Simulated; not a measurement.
# K2O6Rb3, PBE: a self-consistent calculation at fixed positions

Program: an electronic-structure code (development build), plane waves with its own PAW datasets. The cell is a crystal's, with a point defect. It was generated, and needn't be a real material.

## Input

Lengths are in Å, energies in eV and positions fractional. Keys for the starting density, mixing and convergence are left out.

```yaml
crystal:
  lattice:
    - [5.728265, 3.98688, -0.026293]
    - [5.583878, -3.778063, 0.040673]
    - [-0.007976, 0.053714, -6.170164]
  atoms:
    - { symbol: K, position: [0.09974, 0.904464, 0.742783] }
    - { symbol: K, position: [0.911938, 0.099751, 0.252569] }
    - { symbol: O, position: [0.119936, 0.122607, 0.993792] }
    - { symbol: O, position: [0.878482, 0.869914, 0.498774] }
    - { symbol: O, position: [0.868802, 0.863338, 0.983675] }
    - { symbol: O, position: [0.122286, 0.116645, 0.496995] }
    - { symbol: O, position: [0.382419, 0.623392, 0.819796] }
    - { symbol: O, position: [0.604772, 0.386397, 0.296053] }
    - { symbol: Rb, position: [0.486482, 0.195992, 0.754144] }
    - { symbol: Rb, position: [0.800125, 0.51777, 0.753055] }
    - { symbol: Rb, position: [0.210151, 0.468086, 0.248534] }
kpoints:
  mp_grid: { grid: [3, 3, 3], shift: [0.0, 0.5, 0.0] }
magnetization:
  spin_polarized: false
scf:
  occupations: { method: fermi_dirac }
  lower_state_search: "off"
hamiltonian:
  pseudopotentials: { kind: paw }
  xc: pbe
basis:
  ecutwfc: 420
```

## Result

- Free energy: -16265.4685 eV per cell, -1478.6790 eV per atom (its zero depends on the PAW datasets)
- Energy extrapolated to zero smearing: -16265.0219 eV per cell
- Valence electrons: 81
- k-points at the start of the run: 14
- Spin: not polarised

Electrons near each atom are the smooth valence density's integral over a sphere (radii in Å: K 1.40, O 0.95, Rb 1.40). The spheres may overlap, only waves up to 11 Å⁻¹ are summed, and the values aren't ionic charges.

| Atom | Electrons |
|---|---|
| K 1 | 8.34 |
| K 2 | 8.27 |
| O 3 | 5.37 |
| O 4 | 5.33 |
| O 5 | 5.32 |
| O 6 | 5.38 |
| O 7 | 5.34 |
| O 8 | 5.31 |
| Rb 9 | 7.45 |
| Rb 10 | 7.46 |
| Rb 11 | 7.46 |

Long-wave Fourier components of the smooth valence density, as its integral over the cell times exp(-iG·r), in electrons:

| h k l | d, Å | Re | Im |
|---|---|---|---|
| 1 0 0 | 6.512 | 17.1 | -1.30 |
| 0 1 0 | 6.290 | 8.27 | -6.55 |
| 0 0 1 | 6.170 | 0.72 | 7.42 |
| 1 1 0 | 5.653 | 17.3 | 5.48 |
| 1 0 1 | 4.508 | 1.30 | -7.10 |
| 1 0 -1 | 4.450 | -3.56 | 2.90 |
| 0 1 -1 | 4.440 | 9.64 | -0.46 |
| 0 1 1 | 4.370 | -12.1 | 5.13 |
| 1 1 -1 | 4.174 | -5.38 | 2.43 |
| 1 1 1 | 4.162 | 4.48 | -2.67 |
| 1 -1 0 | 3.880 | 23.4 | -5.68 |
| 2 1 0 | 3.441 | -1.94 | -6.67 |
| 1 2 0 | 3.342 | -2.54 | 1.74 |
| 1 -1 1 | 3.311 | 15.0 | 1.49 |

This state isn't known to be the ground state.
